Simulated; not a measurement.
# Pd3LuB, r2SCAN: a self-consistent calculation at fixed positions

Program: an electronic-structure code (development build), plane waves with its own PAW datasets. The cell is strained, with displaced atoms. It was generated, and needn't be a real material.

## Input

Lengths are in Å, energies in eV and positions fractional. Keys for the starting density, mixing and convergence are left out.

```yaml
crystal:
  lattice:
    - [4.035928, -0.014048, 0.050412]
    - [-0.014048, 4.044063, 0.026778]
    - [0.050412, 0.026778, 4.0222]
  atoms:
    - { symbol: Pd, position: [0.992885, 0.508978, 0.528721] }
    - { symbol: Pd, position: [0.506803, 0.015391, 0.515293] }
    - { symbol: Pd, position: [0.447641, 0.482967, 0.025122] }
    - { symbol: Lu, position: [0.072114, 0.974491, 0.99475] }
    - { symbol: B, position: [0.540903, 0.468922, 0.530276] }
kpoints:
  mp_grid: { grid: [5, 5, 5], shift: [0.5, 0.5, 0.5] }
magnetization:
  spin_polarized: false
scf:
  occupations: { method: methfessel_paxton, width: 0.0719 }
  lower_state_search: "off"
hamiltonian:
  pseudopotentials: { kind: paw }
  xc: r2scan
basis:
  ecutwfc: 500
```

## Result

- Free energy: -35858.2083 eV per cell, -7171.6417 eV per atom (its zero depends on the PAW datasets)
- Energy extrapolated to zero smearing: -35858.2080 eV per cell
- Valence electrons: 82
- k-points at the start of the run: 63
- Spin: not polarised

Electrons near each atom are the smooth valence density's integral over a sphere (radii in Å: Pd 1.40, Lu 1.40, B 1.15). The spheres may overlap, only waves up to 11 Å⁻¹ are summed, and the values aren't ionic charges.

| Atom | Electrons |
|---|---|
| Pd 1 | 17.98 |
| Pd 2 | 18.00 |
| Pd 3 | 17.99 |
| Lu 4 | 23.22 |
| B 5 | 4.00 |

Long-wave Fourier components of the smooth valence density, as its integral over the cell times exp(-iG·r), in electrons:

| h k l | d, Å | Re | Im |
|---|---|---|---|
| 0 1 0 | 4.044 | 3.70 | 0.72 |
| 1 0 0 | 4.035 | 2.72 | -11.5 |
| 0 0 1 | 4.021 | 4.04 | 2.69 |
| 1 0 1 | 2.885 | 5.33 | -9.46 |
| 0 1 1 | 2.871 | 6.33 | 3.34 |
| 1 -1 0 | 2.867 | 3.35 | -9.56 |
| 1 1 0 | 2.846 | 5.07 | 1.51 |
| 0 1 -1 | 2.832 | 6.76 | 1.07 |
| 1 0 -1 | 2.813 | 6.32 | -15.0 |
| 1 1 1 | 2.353 | 40.0 | -4.89 |
| 1 -1 1 | 2.343 | 38.8 | -7.87 |
| 1 -1 -1 | 2.325 | 36.7 | -1.13 |
| 1 1 -1 | 2.294 | 37.7 | 1.44 |
| 0 2 0 | 2.022 | 34.6 | 3.51 |

This state isn't known to be the ground state.
